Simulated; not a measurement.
# DyRh5, PBE +U: a self-consistent calculation at fixed positions

Program: an electronic-structure code (development build), plane waves with its own PAW datasets. The cell is a known structure type with other elements put in, at an estimated volume. It was generated, and needn't be a real material.

## Input

Lengths are in Å, energies in eV and positions fractional. Keys for the starting density, mixing and convergence are left out.

```yaml
crystal:
  lattice:
    - [5.14955574, 0.0, 0.0]
    - [-2.57477837, 4.45964946, 0.0]
    - [0.0, 0.0, 4.02879826]
  atoms:
    - { symbol: Dy, position: [0.0, 0.0, 0.0] }
    - { symbol: Rh, position: [0.5, 0.0, 0.5] }
    - { symbol: Rh, position: [0.5, 0.5, 0.5] }
    - { symbol: Rh, position: [0.0, 0.5, 0.5] }
    - { symbol: Rh, position: [0.3333, 0.6667, 0.0] }
    - { symbol: Rh, position: [0.6666, 0.3333, 0.0] }
kpoints:
  mp_grid: { grid: [4, 4, 5], shift: [0.0, 0.0, 0.0] }
magnetization:
  spin_polarized: true
scf:
  occupations: { method: fermi_dirac }
hamiltonian:
  pseudopotentials: { kind: paw }
  xc: pbe
  hubbard:
    projectors: atomic
    sites:
      - { species: Dy, l: f, u_eff: 3.25 }
      - { species: Rh, l: d, u_eff: 1.75 }
basis:
  ecutwfc: 420
```

## Result

- Free energy: -42615.5575 eV per cell, -7102.5929 eV per atom (its zero depends on the PAW datasets)
- Energy extrapolated to zero smearing: -42615.4572 eV per cell
- Valence electrons: 105
- k-points at the start of the run: 42 (the crystal's symmetry wasn't imposed)
- Spin: collinear
- Total spin moment of the cell: about 5.0 μB

Electrons near each atom are the smooth valence density's integral over a sphere (radii in Å: Dy 1.40, Rh 1.40). The spheres may overlap, only waves up to 11 Å⁻¹ are summed, and the values aren't ionic charges. The spin moments are the program's own, from other spheres that don't overlap.

| Atom | Electrons | Spin moment, μB |
|---|---|---|
| Dy 1 | 17.73 | 4.98 |
| Rh 2 | 16.73 | -0.02 |
| Rh 3 | 16.73 | -0.02 |
| Rh 4 | 16.73 | -0.02 |
| Rh 5 | 16.74 | -0.01 |
| Rh 6 | 16.74 | -0.01 |

Long-wave Fourier components of the smooth valence density, as its integral over the cell times exp(-iG·r), in electrons:

| h k l | d, Å | Re | Im |
|---|---|---|---|
| 0 1 0 | 4.460 | -11.6 | 0.00 |
| 1 -1 0 | 4.460 | -11.6 | 0.00 |
| 1 0 0 | 4.460 | -11.6 | 0.00 |
| 0 0 1 | 4.029 | 2.03 | 0.00 |
| 0 1 1 | 2.990 | 12.4 | 0.00 |
| 0 1 -1 | 2.990 | 12.4 | 0.00 |
| 1 -1 1 | 2.990 | 12.4 | 0.00 |
| 1 -1 -1 | 2.990 | 12.4 | 0.00 |
| 1 0 1 | 2.990 | 12.4 | 0.00 |
| 1 0 -1 | 2.990 | 12.4 | 0.00 |
| 1 -2 0 | 2.575 | 20.1 | 0.01 |
| 1 1 0 | 2.575 | 20.1 | 0.01 |
| 2 -1 0 | 2.575 | 20.1 | 0.01 |
| 0 2 0 | 2.230 | 25.1 | 0.00 |

This state isn't known to be the ground state. An open f shell has many self-consistent states, and a run often ends in a higher one.
